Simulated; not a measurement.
# Ba2CaTeO6, a composed functional: a self-consistent calculation at fixed positions

Program: an electronic-structure code (development build), plane waves with its own PAW datasets. The cell is a slab in vacuum. It was generated, and needn't be a real material.

## Input

Lengths are in Å, energies in eV and positions fractional. Keys for the starting density, mixing and convergence are left out.

```yaml
crystal:
  lattice:
    - [5.911972, 0.0, 0.0]
    - [3.170468, -5.156805, 0.0]
    - [0.0, 0.0, 20.53373071]
  atoms:
    - { symbol: Ba, position: [0.30461, 0.292946, 0.41395303] }
    - { symbol: Ba, position: [0.923015, 0.991994, 0.53258488] }
    - { symbol: Ca, position: [0.31448, 0.274983, 0.58604697] }
    - { symbol: Te, position: [0.628757, 0.62873, 0.47190302] }
    - { symbol: O, position: [0.468599, 0.492614, 0.52451578] }
    - { symbol: O, position: [0.350452, 0.776315, 0.42389582] }
    - { symbol: O, position: [0.810365, 0.751872, 0.41714817] }
    - { symbol: O, position: [0.946606, 0.469352, 0.52680348] }
    - { symbol: O, position: [0.76991, 0.308487, 0.4147053] }
    - { symbol: O, position: [0.504838, 0.935764, 0.5277418] }
kpoints:
  mp_grid: { grid: [4, 4, 1], shift: [0.5, 0.0, 0.0] }
magnetization:
  spin_polarized: false
scf:
  occupations: { method: fermi_dirac }
  lower_state_search: "off"
hamiltonian:
  pseudopotentials: { kind: paw }
  xc: { exchange: r2scan, correlation: pbe }
efield:
  axis: 3
  dipole_correction: true
basis:
  ecutwfc: 500
```

## Result

- Free energy: -24159.2099 eV per cell, -2415.9210 eV per atom (its zero depends on the PAW datasets)
- Energy extrapolated to zero smearing: -24159.1471 eV per cell
- Valence electrons: 82
- k-points at the start of the run: 8
- Spin: not polarised

Electrons near each atom are the smooth valence density's integral over a sphere (radii in Å: Ba 1.40, Ca 1.40, Te 1.40, O 0.95). The spheres may overlap, only waves up to 11 Å⁻¹ are summed, and the values aren't ionic charges.

| Atom | Electrons |
|---|---|
| Ba 1 | 7.31 |
| Ba 2 | 7.34 |
| Ca 3 | 8.64 |
| Te 4 | 15.64 |
| O 5 | 5.80 |
| O 6 | 5.89 |
| O 7 | 5.67 |
| O 8 | 5.76 |
| O 9 | 5.62 |
| O 10 | 5.79 |

Long-wave Fourier components of the smooth valence density, as its integral over the cell times exp(-iG·r), in electrons:

| h k l | d, Å | Re | Im |
|---|---|---|---|
| 0 0 1 | 20.534 | -75.1 | -6.74 |
| 0 0 2 | 10.267 | 57.1 | 11.0 |
| 0 0 3 | 6.845 | -33.7 | -11.0 |
| 1 1 0 | 5.220 | -7.70 | -9.61 |
| 0 1 0 | 5.157 | -12.1 | 2.54 |
| 0 0 4 | 5.133 | 11.8 | 6.77 |
| 1 1 1 | 5.059 | 1.95 | 7.80 |
| 1 1 -1 | 5.059 | 11.0 | 12.0 |
| 1 0 0 | 5.036 | -14.4 | 6.33 |
| 0 1 1 | 5.002 | 16.2 | -1.00 |
| 0 1 -1 | 5.002 | 6.70 | -6.29 |
| 1 0 1 | 4.891 | 18.2 | -5.56 |
| 1 0 -1 | 4.891 | 8.80 | -8.14 |
| 1 1 2 | 4.653 | 4.82 | -6.82 |

This state isn't known to be the ground state.
